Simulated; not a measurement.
# Br6Ga2In2, r2SCAN: a self-consistent calculation at fixed positions

Program: an electronic-structure code (development build), plane waves with its own PAW datasets. The cell is disordered. It was generated, and needn't be a real material.

## Input

Lengths are in Å, energies in eV and positions fractional. Keys for the starting density, mixing and convergence are left out.

```yaml
crystal:
  lattice:
    - [6.558382, 0.698812, 0.524324]
    - [0.878262, 5.351195, 0.228768]
    - [0.029856, -0.171186, 7.496324]
  atoms:
    - { symbol: Br, position: [0.40492, 0.269189, 0.827803] }
    - { symbol: Br, position: [0.569755, 0.97004, 0.27559] }
    - { symbol: Br, position: [0.802942, 0.164633, 0.983453] }
    - { symbol: Br, position: [0.407237, 0.535217, 0.431614] }
    - { symbol: Br, position: [0.778691, 0.039227, 0.589979] }
    - { symbol: Br, position: [0.019081, 0.403941, 0.648756] }
    - { symbol: Ga, position: [0.165015, 0.915197, 0.182516] }
    - { symbol: Ga, position: [0.654886, 0.707525, 0.868974] }
    - { symbol: In, position: [0.193981, 0.839896, 0.769582] }
    - { symbol: In, position: [0.943126, 0.487853, 0.252511] }
kpoints:
  mp_grid: { grid: [3, 4, 3], shift: [0.5, 0.5, 0.5] }
magnetization:
  spin_polarized: false
scf:
  occupations: { method: fermi_dirac }
  lower_state_search: "off"
hamiltonian:
  pseudopotentials: { kind: paw }
  xc: r2scan
basis:
  ecutwfc: 500
```

## Result

- Free energy: -35561.6737 eV per cell, -3556.1674 eV per atom (its zero depends on the PAW datasets)
- Energy extrapolated to zero smearing: -35561.5641 eV per cell
- Valence electrons: 94
- k-points at the start of the run: 18
- Spin: not polarised

Electrons near each atom are the smooth valence density's integral over a sphere (radii in Å: Br 1.40, Ga 1.40, In 1.40). The spheres may overlap, only waves up to 11 Å⁻¹ are summed, and the values aren't ionic charges.

| Atom | Electrons |
|---|---|
| Br 1 | 6.12 |
| Br 2 | 6.01 |
| Br 3 | 6.11 |
| Br 4 | 6.03 |
| Br 5 | 6.08 |
| Br 6 | 6.08 |
| Ga 7 | 11.59 |
| Ga 8 | 11.58 |
| In 9 | 11.24 |
| In 10 | 11.23 |

Long-wave Fourier components of the smooth valence density, as its integral over the cell times exp(-iG·r), in electrons:

| h k l | d, Å | Re | Im |
|---|---|---|---|
| 0 0 1 | 7.474 | 7.94 | 3.40 |
| 1 0 0 | 6.355 | 7.40 | -0.58 |
| 0 1 0 | 5.229 | 4.69 | 12.6 |
| 1 0 1 | 5.040 | -2.52 | -5.65 |
| 1 1 0 | 4.701 | 3.24 | -9.23 |
| 1 0 -1 | 4.665 | 0.42 | 11.1 |
| 0 1 -1 | 4.287 | 9.49 | 4.60 |
| 0 1 1 | 4.282 | 3.56 | 6.32 |
| 1 1 1 | 4.085 | -1.58 | -5.38 |
| 1 1 -1 | 3.881 | 4.20 | -11.6 |
| 0 0 2 | 3.737 | -23.6 | 5.86 |
| 1 -1 0 | 3.594 | -7.57 | -4.51 |
| 1 0 2 | 3.337 | -17.7 | -4.60 |
| 1 -1 1 | 3.298 | -0.88 | 2.86 |

This state isn't known to be the ground state.
